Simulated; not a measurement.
# Se4HgMn2, PBE: a self-consistent calculation at fixed positions

Program: an electronic-structure code (development build), plane waves with its own PAW datasets. The cell is a known structure type with other elements put in, at an estimated volume. It was generated, and needn't be a real material.

## Input

Lengths are in Å, energies in eV and positions fractional. Keys for the starting density, mixing and convergence are left out.

```yaml
crystal:
  lattice:
    - [0.0, 5.565214, 0.0]
    - [5.565214, 0.0, 0.0]
    - [2.782607, 2.782607, -5.696524]
  atoms:
    - { symbol: Se, position: [0.367, 0.407, 0.726] }
    - { symbol: Se, position: [0.593, 0.093, 0.274] }
    - { symbol: Se, position: [0.907, 0.867, 0.726] }
    - { symbol: Se, position: [0.133, 0.633, 0.274] }
    - { symbol: Hg, position: [0.0, 0.0, 0.0] }
    - { symbol: Mn, position: [0.75, 0.25, 0.5] }
    - { symbol: Mn, position: [0.5, 0.5, 0.0] }
kpoints:
  mp_grid: { grid: [4, 4, 3], shift: [0.5, 0.5, 0.0] }
magnetization:
  spin_polarized: false
scf:
  occupations: { method: fermi_dirac }
  lower_state_search: "off"
hamiltonian:
  pseudopotentials: { kind: paw }
  xc: pbe
basis:
  ecutwfc: 420
```

## Result

- Free energy: -43485.6354 eV per cell, -6212.2336 eV per atom (its zero depends on the PAW datasets)
- Energy extrapolated to zero smearing: -43485.4614 eV per cell
- Valence electrons: 114
- k-points at the start of the run: 24
- Spin: not polarised

Electrons near each atom are the smooth valence density's integral over a sphere (radii in Å: Se 1.40, Hg 1.40, Mn 1.40). The spheres may overlap, only waves up to 11 Å⁻¹ are summed, and the values aren't ionic charges.

| Atom | Electrons |
|---|---|
| Se 1 | 15.00 |
| Se 2 | 15.00 |
| Se 3 | 15.00 |
| Se 4 | 15.00 |
| Hg 5 | 18.79 |
| Mn 6 | 14.27 |
| Mn 7 | 14.20 |

Long-wave Fourier components of the smooth valence density, as its integral over the cell times exp(-iG·r), in electrons:

| h k l | d, Å | Re | Im |
|---|---|---|---|
| 0 0 1 | 5.697 | 8.73 | 0.00 |
| 0 1 0 | 5.000 | 3.68 | -7.66 |
| 0 1 1 | 5.000 | 3.68 | 7.66 |
| 1 0 0 | 5.000 | 3.68 | 7.66 |
| 1 0 1 | 5.000 | 3.68 | -7.66 |
| 1 1 1 | 3.935 | 14.1 | 0.00 |
| 1 -1 0 | 3.935 | 14.1 | 0.00 |
| 1 1 0 | 3.238 | 34.9 | 44.3 |
| 1 1 2 | 3.238 | 34.9 | -44.3 |
| 1 -1 1 | 3.238 | 34.9 | 44.3 |
| 1 -1 -1 | 3.238 | 34.9 | -44.3 |
| 0 1 2 | 3.137 | 2.31 | -13.5 |
| 0 1 -1 | 3.137 | 2.31 | 13.5 |
| 1 0 2 | 3.137 | 2.31 | 13.5 |

This state isn't known to be the ground state.
